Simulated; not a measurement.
# K2, r2SCAN: a self-consistent calculation at fixed positions

Program: an electronic-structure code (development build), plane waves with its own PAW datasets. The cell is strained, with displaced atoms. It was generated, and needn't be a real material.

## Input

Lengths are in Å, energies in eV and positions fractional. Keys for the starting density, mixing and convergence are left out.

```yaml
crystal:
  lattice:
    - [-5.255157, -0.02075, 5.209991]
    - [2.677544, -2.693229, 2.665337]
    - [2.646674, 2.610737, 2.613715]
  atoms:
    - { symbol: K, position: [0.007536, 0.023819, 0.987375] }
    - { symbol: K, position: [0.513532, 0.524034, 0.447191] }
kpoints:
  mp_grid: { grid: [3, 4, 4], shift: [0.5, 0.5, 0.0] }
magnetization:
  spin_polarized: false
scf:
  occupations: { method: methfessel_paxton, width: 0.1175 }
  lower_state_search: "off"
hamiltonian:
  pseudopotentials: { kind: paw }
  xc: r2scan
basis:
  ecutwfc: 500
```

## Result

- Free energy: -3084.9457 eV per cell, -1542.4728 eV per atom (its zero depends on the PAW datasets)
- Energy extrapolated to zero smearing: -3084.9460 eV per cell
- Valence electrons: 18
- k-points at the start of the run: 24
- Spin: not polarised

Electrons near each atom are the smooth valence density's integral over a sphere (radii in Å: K 1.40). The spheres may overlap, only waves up to 11 Å⁻¹ are summed, and the values aren't ionic charges.

| Atom | Electrons |
|---|---|
| K 1 | 7.80 |
| K 2 | 7.80 |

Long-wave Fourier components of the smooth valence density, as its integral over the cell times exp(-iG·r), in electrons:

| h k l | d, Å | Re | Im |
|---|---|---|---|
| 1 0 0 | 7.400 | 0.02 | 0.29 |
| 0 0 1 | 4.285 | 0.33 | -1.56 |
| 1 -1 0 | 3.767 | 11.8 | 1.00 |
| 1 1 0 | 3.765 | 11.6 | -2.54 |
| 0 1 1 | 3.748 | 11.7 | 0.65 |
| 1 0 -1 | 3.724 | 11.2 | -3.13 |
| 2 0 0 | 3.700 | 11.6 | -1.55 |
| 1 0 1 | 3.693 | 11.5 | 1.62 |
| 1 -1 -1 | 3.355 | 0.19 | 1.57 |
| 1 1 1 | 3.332 | -0.01 | -1.17 |
| 2 -1 0 | 2.825 | -0.01 | 0.35 |
| 2 1 0 | 2.825 | 0.10 | 0.35 |
| 2 0 -1 | 2.814 | 0.52 | 1.47 |
| 2 0 1 | 2.787 | 0.06 | -0.83 |

This state isn't known to be the ground state.
